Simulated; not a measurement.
# Lu4Ni2P4, B3LYP5: a self-consistent calculation at fixed positions

Program: an electronic-structure code (development build), plane waves with its own PAW datasets. The cell is a known structure type with other elements put in, at an estimated volume. It was generated, and needn't be a real material.

## Input

Lengths are in Å, energies in eV and positions fractional. Keys for the starting density, mixing and convergence are left out.

```yaml
crystal:
  lattice:
    - [5.919507, 0.0, 0.0]
    - [2.959753, -6.282226, 0.0]
    - [0.0, 0.0, -5.195909]
  atoms:
    - { symbol: Lu, position: [0.78674, 0.42652, 0.75] }
    - { symbol: Lu, position: [0.21326, 0.57348, 0.25] }
    - { symbol: Lu, position: [0.41364, 0.17272, 0.75] }
    - { symbol: Lu, position: [0.58636, 0.82728, 0.25] }
    - { symbol: Ni, position: [0.0, 0.0, 0.0] }
    - { symbol: Ni, position: [0.0, 0.0, 0.5] }
    - { symbol: P, position: [0.27219, 0.79576, 0.75] }
    - { symbol: P, position: [0.72781, 0.20424, 0.25] }
    - { symbol: P, position: [0.06795, 0.20424, 0.25] }
    - { symbol: P, position: [0.93205, 0.79576, 0.75] }
kpoints:
  mp_grid: { grid: [2, 2, 2], shift: [0, 0, 0] }
magnetization:
  spin_polarized: false
scf:
  occupations: { method: gaussian, width: 0.033 }
hamiltonian:
  pseudopotentials: { kind: paw }
  xc: b3lyp5
basis:
  ecutwfc: 420
```

## Result

The hybrid ran on the mesh above. Its free energy and density were then corrected to a 4×3×4 mesh, by adding the change that a BLYP run showed between the two meshes.

- Free energy: -73667.2564 eV per cell, -7366.7256 eV per atom (its zero depends on the PAW datasets)
- Valence electrons: 156
- k-points at the start of the run: 6
- Spin: not polarised

Electrons near each atom are the smooth valence density's integral over a sphere (radii in Å: Lu 1.40, Ni 1.38, P 1.39). The spheres may overlap, only waves up to 11 Å⁻¹ are summed, and the values aren't ionic charges.

| Atom | Electrons |
|---|---|
| Lu 1 | 22.78 |
| Lu 2 | 22.78 |
| Lu 3 | 22.77 |
| Lu 4 | 22.77 |
| Ni 5 | 18.88 |
| Ni 6 | 18.88 |
| P 7 | 5.42 |
| P 8 | 5.42 |
| P 9 | 5.42 |
| P 10 | 5.42 |

Long-wave Fourier components of the smooth valence density, as its integral over the cell times exp(-iG·r), in electrons:

| h k l | d, Å | Re | Im |
|---|---|---|---|
| 0 1 0 | 6.282 | 18.8 | 0.00 |
| 1 0 0 | 5.355 | 11.2 | 0.00 |
| 1 1 0 | 5.355 | 11.2 | 0.00 |
| 0 1 1 | 4.004 | 41.4 | 0.00 |
| 0 1 -1 | 4.004 | -41.4 | 0.00 |
| 1 0 1 | 3.729 | -14.5 | 0.00 |
| 1 0 -1 | 3.729 | 14.5 | 0.00 |
| 1 1 1 | 3.729 | 14.5 | 0.00 |
| 1 1 -1 | 3.729 | -14.5 | 0.00 |
| 1 2 0 | 3.419 | 6.13 | 0.00 |
| 1 -1 0 | 3.419 | 6.12 | 0.00 |
| 0 2 0 | 3.141 | 22.8 | 0.00 |
| 2 1 0 | 2.960 | 91.2 | 0.00 |
| 1 2 1 | 2.856 | -61.6 | 0.00 |

This state isn't known to be the ground state.
